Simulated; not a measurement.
# Rb4Sn2La4, PBE: a self-consistent calculation at fixed positions

Program: an electronic-structure code (development build), plane waves with its own PAW datasets. The cell is a known structure type with other elements put in, at an estimated volume. It was generated, and needn't be a real material.

## Input

Lengths are in Å, energies in eV and positions fractional. Keys for the starting density, mixing and convergence are left out.

```yaml
crystal:
  lattice:
    - [0.0, 0.0, 7.187329]
    - [7.23392, -3.858712, 3.593665]
    - [7.23392, 3.858712, -3.593665]
  atoms:
    - { symbol: Rb, position: [0.3417, 0.0125, 0.6959] }
    - { symbol: Rb, position: [0.6583, 0.9875, 0.3041] }
    - { symbol: Rb, position: [0.1583, 0.6959, 0.0125] }
    - { symbol: Rb, position: [0.8417, 0.3041, 0.9875] }
    - { symbol: Sn, position: [0.25, 0.5, 0.5] }
    - { symbol: Sn, position: [0.75, 0.5, 0.5] }
    - { symbol: La, position: [0.3189, 0.7838, 0.4216] }
    - { symbol: La, position: [0.6811, 0.2162, 0.5784] }
    - { symbol: La, position: [0.1811, 0.4216, 0.7838] }
    - { symbol: La, position: [0.8189, 0.5784, 0.2162] }
kpoints:
  mp_grid: { grid: [4, 3, 3], shift: [0.0, 0.5, 0.5] }
magnetization:
  spin_polarized: false
scf:
  occupations: { method: fermi_dirac }
  lower_state_search: "off"
hamiltonian:
  pseudopotentials: { kind: paw }
  xc: pbe
basis:
  ecutwfc: 420
```

## Result

- Free energy: -50111.3295 eV per cell, -5011.1329 eV per atom (its zero depends on the PAW datasets)
- Energy extrapolated to zero smearing: -50111.1705 eV per cell
- Valence electrons: 108
- k-points at the start of the run: 14
- Spin: not polarised

Electrons near each atom are the smooth valence density's integral over a sphere (radii in Å: Rb 1.40, Sn 1.40, La 1.40). The spheres may overlap, only waves up to 11 Å⁻¹ are summed, and the values aren't ionic charges.

| Atom | Electrons |
|---|---|
| Rb 1 | 7.49 |
| Rb 2 | 7.49 |
| Rb 3 | 7.49 |
| Rb 4 | 7.49 |
| Sn 5 | 12.86 |
| Sn 6 | 12.86 |
| La 7 | 8.41 |
| La 8 | 8.41 |
| La 9 | 8.41 |
| La 10 | 8.41 |

Long-wave Fourier components of the smooth valence density, as its integral over the cell times exp(-iG·r), in electrons:

| h k l | d, Å | Re | Im |
|---|---|---|---|
| 0 1 1 | 7.234 | 27.5 | 0.00 |
| 0 1 0 | 6.809 | -27.0 | 0.00 |
| 0 0 1 | 6.809 | -27.0 | 0.00 |
| 1 1 1 | 4.254 | -2.99 | 0.00 |
| 1 2 0 | 4.254 | 2.99 | 0.00 |
| 1 -1 -1 | 4.254 | 2.99 | 0.00 |
| 1 0 -2 | 4.254 | -2.99 | 0.00 |
| 0 2 1 | 4.090 | -28.2 | 0.00 |
| 0 1 2 | 4.090 | -28.2 | 0.00 |
| 0 1 -1 | 3.859 | -3.18 | 0.00 |
| 0 2 2 | 3.617 | -15.9 | 0.00 |
| 2 1 -1 | 3.594 | 21.5 | 0.00 |
| 0 2 0 | 3.405 | 16.8 | 0.00 |
| 0 0 2 | 3.405 | 16.8 | 0.00 |

This state isn't known to be the ground state.
